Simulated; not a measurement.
# N5P3, PBE: a self-consistent calculation at fixed positions

Program: an electronic-structure code (development build), plane waves with its own PAW datasets. The cell matches entry 1531676 of the Crystallography Open Database, at 0.999 times its volume per atom.

## Input

Lengths are in Å, energies in eV and positions fractional. Keys for the starting density, mixing and convergence are left out.

```yaml
crystal:
  lattice:
    - [0.0, 2.612011, 0.0]
    - [0.0, 0.0, 4.398432]
    - [6.433317, 1.306005, -2.199216]
  atoms:
    - { symbol: "N", position: [0.1047, 0.9721, 0.7906] }
    - { symbol: "N", position: [0.8953, 0.1815, 0.2094] }
    - { symbol: "N", position: [0.5, 0.515, 0.0] }
    - { symbol: P, position: [0.6809, 0.7771, 0.6382] }
    - { symbol: P, position: [0.3191, 0.1389, 0.3618] }
    - { symbol: P, position: [0.0, 0.311, 0.0] }
    - { symbol: "N", position: [0.7735, 0.9455, 0.453] }
    - { symbol: "N", position: [0.2265, 0.4925, 0.547] }
kpoints:
  mp_grid: { grid: [7, 4, 3], shift: [0.0, 0.0, 0.5] }
magnetization:
  spin_polarized: false
scf:
  occupations: { method: fermi_dirac }
  lower_state_search: "off"
hamiltonian:
  pseudopotentials: { kind: paw }
  xc: pbe
basis:
  ecutwfc: 420
```

## Result

- Free energy: -4188.1585 eV per cell, -523.5198 eV per atom (its zero depends on the PAW datasets)
- Energy extrapolated to zero smearing: -4188.1585 eV per cell
- Valence electrons: 40
- k-points at the start of the run: 43
- Spin: not polarised

Electrons near each atom are the smooth valence density's integral over a sphere (radii in Å: N 1.02, P 1.39). The spheres may overlap, only waves up to 11 Å⁻¹ are summed, and the values aren't ionic charges.

| Atom | Electrons |
|---|---|
| N 1 | 5.45 |
| N 2 | 5.45 |
| N 3 | 5.40 |
| P 4 | 7.50 |
| P 5 | 7.50 |
| P 6 | 7.76 |
| N 7 | 5.40 |
| N 8 | 5.40 |

Long-wave Fourier components of the smooth valence density, as its integral over the cell times exp(-iG·r), in electrons:

| h k l | d, Å | Re | Im |
|---|---|---|---|
| 0 0 1 | 6.433 | -3.01 | 0.00 |
| 0 1 0 | 4.162 | 2.51 | -3.30 |
| 0 1 -1 | 4.162 | 2.51 | -3.30 |
| 0 0 2 | 3.217 | 4.56 | 0.00 |
| 0 1 1 | 3.071 | -9.02 | -3.66 |
| 0 1 -2 | 3.071 | -9.02 | -3.66 |
| 1 0 0 | 2.560 | 2.88 | 0.00 |
| 1 0 1 | 2.560 | 2.88 | 0.00 |
| 1 -1 1 | 2.246 | 4.71 | -1.59 |
| 1 1 0 | 2.246 | 4.71 | 1.59 |
| 1 0 2 | 2.231 | -4.95 | 0.00 |
| 1 0 -1 | 2.231 | -4.95 | 0.00 |
| 0 1 2 | 2.221 | -6.89 | 5.58 |
| 0 1 -3 | 2.221 | -6.89 | 5.58 |

This state isn't known to be the ground state.
